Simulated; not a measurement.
# NaZn4As3, r2SCAN: a self-consistent calculation at fixed positions

Program: an electronic-structure code (development build), plane waves with its own PAW datasets. The cell matches entry 4326072 of the Crystallography Open Database, at 1.018 times its volume per atom.

## Input

Lengths are in Å, energies in eV and positions fractional. Keys for the starting density, mixing and convergence are left out.

```yaml
crystal:
  lattice:
    - [2.09693561, 1.21066422, 11.01761776]
    - [-2.09693561, 1.21066422, 11.01761776]
    - [0.0, -2.42132844, 11.01761776]
  atoms:
    - { symbol: Na, position: [0.5, 0.5, 0.5] }
    - { symbol: Zn, position: [0.09206, 0.09206, 0.09206] }
    - { symbol: Zn, position: [0.90794, 0.90794, 0.90794] }
    - { symbol: Zn, position: [0.3006, 0.3006, 0.3006] }
    - { symbol: Zn, position: [0.6994, 0.6994, 0.6994] }
    - { symbol: As, position: [0.22599, 0.22599, 0.22599] }
    - { symbol: As, position: [0.77401, 0.77401, 0.77401] }
    - { symbol: As, position: [0.0, 0.0, 0.0] }
kpoints:
  mp_grid: { grid: [5, 5, 5], shift: [0.5, 0.5, 0.5] }
magnetization:
  spin_polarized: false
scf:
  occupations: { method: fermi_dirac, width: 0.0213 }
  lower_state_search: "off"
hamiltonian:
  pseudopotentials: { kind: paw }
  xc: r2scan
basis:
  ecutwfc: 500
```

## Result

- Free energy: -29387.7391 eV per cell, -3673.4674 eV per atom (its zero depends on the PAW datasets)
- Energy extrapolated to zero smearing: -29387.7391 eV per cell
- Valence electrons: 102
- k-points at the start of the run: 19
- Spin: not polarised

Electrons near each atom are the smooth valence density's integral over a sphere (radii in Å: Na 1.40, Zn 1.40, As 1.40). The spheres may overlap, only waves up to 11 Å⁻¹ are summed, and the values aren't ionic charges.

| Atom | Electrons |
|---|---|
| Na 1 | 8.21 |
| Zn 2 | 11.27 |
| Zn 3 | 11.27 |
| Zn 4 | 11.17 |
| Zn 5 | 11.17 |
| As 6 | 14.26 |
| As 7 | 14.26 |
| As 8 | 14.20 |

Long-wave Fourier components of the smooth valence density, as its integral over the cell times exp(-iG·r), in electrons:

| h k l | d, Å | Re | Im |
|---|---|---|---|
| 1 1 1 | 11.018 | 8.22 | 0.00 |
| 2 2 2 | 5.509 | -8.29 | 0.00 |
| 3 3 3 | 3.672 | 30.2 | 0.00 |
| 0 0 1 | 3.610 | 17.2 | 0.00 |
| 1 0 0 | 3.610 | 17.2 | 0.00 |
| 0 1 0 | 3.610 | 17.2 | 0.00 |
| 1 0 1 | 3.547 | -10.5 | 0.00 |
| 1 1 0 | 3.547 | -10.5 | 0.00 |
| 0 1 1 | 3.547 | -10.5 | 0.00 |
| 1 1 2 | 3.325 | 28.7 | 0.00 |
| 2 1 1 | 3.325 | 28.7 | 0.00 |
| 1 2 1 | 3.325 | 28.7 | 0.00 |
| 2 1 2 | 3.183 | -16.1 | 0.00 |
| 2 2 1 | 3.183 | -16.1 | 0.00 |

This state isn't known to be the ground state.
